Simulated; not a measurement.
# HfF6Rb2, a composed functional: a self-consistent calculation at fixed positions

Program: an electronic-structure code (development build), plane waves with its own PAW datasets. The cell matches entry 1534288 of the Crystallography Open Database, at 0.979 times its volume per atom.

## Input

Lengths are in Å, energies in eV and positions fractional. Keys for the starting density, mixing and convergence are left out.

```yaml
crystal:
  lattice:
    - [6.089663, 0.0, 0.0]
    - [-3.044832, 5.273803, 0.0]
    - [0.0, 0.0, 4.780197]
  atoms:
    - { symbol: Hf, position: [0.0, 0.0, 0.0] }
    - { symbol: F, position: [0.167, 0.833, 0.206] }
    - { symbol: F, position: [0.167, 0.334, 0.206] }
    - { symbol: F, position: [0.666, 0.833, 0.206] }
    - { symbol: F, position: [0.833, 0.167, 0.794] }
    - { symbol: F, position: [0.334, 0.167, 0.794] }
    - { symbol: F, position: [0.833, 0.666, 0.794] }
    - { symbol: Rb, position: [0.3333, 0.6667, 0.691] }
    - { symbol: Rb, position: [0.6667, 0.3333, 0.309] }
kpoints:
  mp_grid: { grid: [4, 4, 4], shift: [0.0, 0.0, 0.5] }
magnetization:
  spin_polarized: false
scf:
  occupations: { method: fermi_dirac }
  lower_state_search: "off"
hamiltonian:
  pseudopotentials: { kind: paw }
  xc: { exchange: { rpbe: 0.36, b88: 0.64 }, correlation: lyp }
basis:
  ecutwfc: 420
```

## Result

- Free energy: -27172.5068 eV per cell, -3019.1674 eV per atom (its zero depends on the PAW datasets)
- Energy extrapolated to zero smearing: -27172.5068 eV per cell
- Valence electrons: 86
- k-points at the start of the run: 20
- Spin: not polarised

Electrons near each atom are the smooth valence density's integral over a sphere (radii in Å: Hf 1.40, F 0.96, Rb 1.40). The spheres may overlap, only waves up to 11 Å⁻¹ are summed, and the values aren't ionic charges.

| Atom | Electrons |
|---|---|
| Hf 1 | 24.45 |
| F 2 | 6.74 |
| F 3 | 6.74 |
| F 4 | 6.74 |
| F 5 | 6.74 |
| F 6 | 6.74 |
| F 7 | 6.74 |
| Rb 8 | 7.46 |
| Rb 9 | 7.46 |

Long-wave Fourier components of the smooth valence density, as its integral over the cell times exp(-iG·r), in electrons:

| h k l | d, Å | Re | Im |
|---|---|---|---|
| 1 -1 0 | 5.274 | 21.7 | 0.00 |
| 1 0 0 | 5.274 | 21.7 | 0.00 |
| 0 1 0 | 5.274 | 21.7 | 0.00 |
| 0 0 1 | 4.780 | 27.4 | 0.00 |
| 1 -1 1 | 3.542 | 24.2 | 0.00 |
| 1 -1 -1 | 3.542 | 20.5 | 0.00 |
| 1 0 1 | 3.542 | 20.5 | 0.00 |
| 1 0 -1 | 3.542 | 24.2 | 0.00 |
| 0 1 1 | 3.542 | 24.2 | 0.00 |
| 0 1 -1 | 3.542 | 20.5 | 0.00 |
| 2 -1 0 | 3.045 | 14.8 | 0.00 |
| 1 -2 0 | 3.045 | 14.8 | 0.00 |
| 1 1 0 | 3.045 | 14.8 | 0.00 |
| 2 -2 0 | 2.637 | -3.01 | 0.00 |

This state isn't known to be the ground state.
